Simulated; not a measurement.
# Am2Sb2, r2SCAN +U: a self-consistent calculation at fixed positions

Program: an electronic-structure code (development build), plane waves with its own PAW datasets. The cell matches entry 1008975 of the Crystallography Open Database, at 1.017 times its volume per atom.

## Input

Lengths are in Å, energies in eV and positions fractional. Keys for the starting density, mixing and convergence are left out.

```yaml
crystal:
  lattice:
    - [0.0, 6.275472, 6.275472]
    - [3.137736, 0.0, 3.137736]
    - [3.137736, 3.137736, 0.0]
  atoms:
    - { symbol: Am, position: [0.0, 0.0, 0.0], spin: 6.0 }
    - { symbol: Am, position: [0.5, 0.0, 0.0], spin: 6.0 }
    - { symbol: Sb, position: [0.25, 0.5, 0.5], spin: 0.0 }
    - { symbol: Sb, position: [0.75, 0.5, 0.5], spin: 0.0 }
kpoints:
  mp_grid: { grid: [3, 5, 5], shift: [0.0, 0.0, 0.0] }
magnetization:
  spin_polarized: true
scf:
  occupations: { method: fermi_dirac, width: 0.0135 }
hamiltonian:
  pseudopotentials: { kind: paw }
  xc: r2scan
  hubbard: { projectors: atomic, sites: [{ species: Am, l: f, u_eff: 6.76 }] }
basis:
  ecutwfc: 500
```

## Result

- Free energy: -44242.2106 eV per cell, -11060.5526 eV per atom (its zero depends on the PAW datasets)
- Energy extrapolated to zero smearing: -44242.2101 eV per cell
- Valence electrons: 64
- k-points at the start of the run: 38 (the crystal's symmetry wasn't imposed)
- Spin: collinear
- Total spin moment of the cell: about 12.7 μB

Electrons near each atom are the smooth valence density's integral over a sphere (radii in Å: Am 1.40, Sb 1.40). The spheres may overlap, only waves up to 11 Å⁻¹ are summed, and the values aren't ionic charges. The spin moments are the program's own, from other spheres that don't overlap.

| Atom | Electrons | Spin moment, μB |
|---|---|---|
| Am 1 | 14.20 | 5.93 |
| Am 2 | 14.55 | 6.63 |
| Sb 3 | 13.31 | -0.17 |
| Sb 4 | 13.31 | -0.17 |

Long-wave Fourier components of the smooth valence density, as the integral over the cell of the density times exp(-iG·r), in electrons:

| h k l | d, Å | Re | Im |
|---|---|---|---|
| 1 0 0 | 7.246 | -0.13 | 0.00 |
| 1 0 1 | 3.784 | -0.28 | 0.00 |
| 1 1 1 | 3.784 | -0.28 | 0.00 |
| 1 1 0 | 3.784 | -0.28 | 0.00 |
| 0 1 0 | 3.623 | 0.12 | 0.00 |
| 2 0 0 | 3.623 | 0.14 | 0.00 |
| 2 1 1 | 3.623 | 0.11 | 0.00 |
| 0 0 1 | 3.623 | 0.12 | 0.00 |
| 0 1 1 | 3.138 | 36.6 | 0.00 |
| 2 0 1 | 3.138 | 36.6 | 0.00 |
| 2 1 0 | 3.138 | 36.6 | 0.00 |
| 1 -1 0 | 2.879 | -0.31 | 0.00 |
| 1 0 -1 | 2.879 | -0.31 | 0.00 |
| 3 1 1 | 2.879 | -0.31 | 0.00 |

A later search on this cell and these settings reached a state 12 meV per atom lower, so the state above isn't the ground state. An open f shell has many self-consistent states, and a run often ends in a higher one.
